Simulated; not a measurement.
# Am2, r2SCAN0: a self-consistent calculation at fixed positions

Program: an electronic-structure code (development build), plane waves with its own PAW datasets. The cell is a known structure type with other elements put in, at an estimated volume. It was generated, and needn't be a real material.

## Input

Lengths are in Å, energies in eV and positions fractional. Keys for the starting density, mixing and convergence are left out.

```yaml
crystal:
  lattice:
    - [2.06788, 3.581671, 0.0]
    - [-2.06788, 3.581671, 0.0]
    - [0.0, 0.0, 6.807017]
  atoms:
    - { symbol: Am, position: [0.3333, 0.3334, 0.25], spin: 6.0 }
    - { symbol: Am, position: [0.6666, 0.6667, 0.75], spin: -6.0 }
kpoints:
  mp_grid: { grid: [3, 3, 2], shift: [0, 0, 0] }
magnetization:
  spin_polarized: true
scf:
  occupations: { method: cold, width: 0.0338 }
hamiltonian:
  pseudopotentials: { kind: paw }
  xc: r2scan0
basis:
  ecutwfc: 500
```

## Result

The hybrid ran on the mesh above. Its free energy and density were then corrected to a 5×5×3 mesh, by adding the change that an r2SCAN run showed between the two meshes.

- Free energy: -31228.8897 eV per cell, -15614.4449 eV per atom (its zero depends on the PAW datasets)
- Valence electrons: 34
- k-points at the start of the run: 8
- Spin: collinear
- Total spin moment of the cell: about -16.1 μB

Electrons near each atom are the smooth valence density's integral over a sphere (radii in Å: Am 1.40). The spheres may overlap, only waves up to 11 Å⁻¹ are summed, and the values aren't ionic charges. The spin moments are the program's own, from other spheres that don't overlap.

| Atom | Electrons | Spin moment, μB |
|---|---|---|
| Am 1 | 14.43 | -7.31 |
| Am 2 | 14.43 | -7.31 |

Long-wave Fourier components of the smooth valence density, as the integral over the cell of the density times exp(-iG·r), in electrons:

| h k l | d, Å | Re | Im |
|---|---|---|---|
| 0 1 0 | 3.582 | -10.4 | 0.00 |
| 1 0 0 | 3.582 | -10.4 | 0.00 |
| 1 1 0 | 3.582 | -10.4 | 0.00 |
| 0 0 2 | 3.404 | -19.8 | 0.00 |
| 0 1 1 | 3.170 | -16.1 | 0.01 |
| 0 1 -1 | 3.170 | 16.1 | -0.01 |
| 1 0 1 | 3.170 | -16.1 | 0.00 |
| 1 0 -1 | 3.170 | 16.1 | 0.00 |
| 1 1 1 | 3.170 | 16.1 | 0.00 |
| 1 1 -1 | 3.170 | -16.1 | 0.00 |
| 0 1 2 | 2.467 | 7.03 | 0.00 |
| 0 1 -2 | 2.467 | 7.03 | 0.00 |
| 1 0 2 | 2.467 | 7.03 | 0.00 |
| 1 0 -2 | 2.467 | 7.03 | 0.00 |

This state isn't known to be the ground state. The atoms' spin moments are those before the correction to the finer mesh. An open f shell has many self-consistent states, and a run often ends in a higher one.
